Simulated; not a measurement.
# AuCrS2, a composed functional: a self-consistent calculation at fixed positions

Program: an electronic-structure code (development build), plane waves with its own PAW datasets. The cell matches entry 1510099 of the Crystallography Open Database, at 0.990 times its volume per atom.

## Input

Lengths are in Å, energies in eV and positions fractional. Keys for the starting density, mixing and convergence are left out.

```yaml
crystal:
  lattice:
    - [1.735133, 3.005338, 0.0]
    - [-1.735133, 3.005338, 0.0]
    - [-1.735133, 1.001776, 7.129606]
  atoms:
    - { symbol: Au, position: [0.8327, 0.3346, 0.4982], spin: 0.0 }
    - { symbol: Cr, position: [0.3333, 0.3334, 0.9999], spin: 3.0 }
    - { symbol: S, position: [0.9403, 0.1194, 0.821], spin: 0.0 }
    - { symbol: S, position: [0.7253, 0.5494, 0.176], spin: 0.0 }
kpoints:
  mp_grid: { grid: [4, 4, 2], shift: [0, 0, 0] }
magnetization:
  spin_polarized: true
scf:
  occupations: { method: fermi_dirac, width: 0.0112 }
hamiltonian:
  pseudopotentials: { kind: paw }
  xc: { preset: r2scan0, exx: 0.377 }
basis:
  ecutwfc: 500
```

## Result

The hybrid ran on the mesh above. Its free energy and density were then corrected to a 6×6×3 mesh, by adding the change that an r2SCAN run showed between the two meshes.

- Free energy: -18353.8525 eV per cell, -4588.4631 eV per atom (its zero depends on the PAW datasets)
- Valence electrons: 45
- k-points at the start of the run: 14
- Spin: collinear
- Total spin moment of the cell: about 3.0 μB

Electrons near each atom are the smooth valence density's integral over a sphere (radii in Å: Au 1.40, Cr 1.40, S 1.32). The spheres may overlap, only waves up to 11 Å⁻¹ are summed, and the values aren't ionic charges. The spin moments are the program's own, from other spheres that don't overlap.

| Atom | Electrons | Spin moment, μB |
|---|---|---|
| Au 1 | 17.94 | -0.01 |
| Cr 2 | 13.49 | 2.83 |
| S 3 | 5.64 | -0.07 |
| S 4 | 5.65 | -0.07 |

Long-wave Fourier components of the smooth valence density, as its integral over the cell times exp(-iG·r), in electrons:

| h k l | d, Å | Re | Im |
|---|---|---|---|
| 0 0 1 | 7.130 | 0.05 | -0.14 |
| 0 0 2 | 3.565 | 19.6 | 0.24 |
| 0 1 1 | 2.976 | 3.17 | 5.58 |
| 1 0 0 | 2.976 | 3.16 | 5.59 |
| 1 1 0 | 2.976 | 3.16 | -5.59 |
| 0 1 0 | 2.893 | -10.8 | -18.5 |
| 1 0 -1 | 2.893 | -10.8 | -18.6 |
| 1 1 1 | 2.893 | -10.8 | 18.6 |
| 1 0 1 | 2.620 | -7.43 | -13.1 |
| 1 1 -1 | 2.620 | -7.43 | 13.1 |
| 0 1 2 | 2.620 | -7.44 | -13.1 |
| 0 1 -1 | 2.459 | -0.77 | -1.59 |
| 1 0 -2 | 2.459 | -0.78 | -1.59 |
| 1 1 2 | 2.459 | -0.78 | 1.59 |

This state isn't known to be the ground state. A hybrid can settle in a wrong state on a partly filled d or f shell, so these values are doubtful.
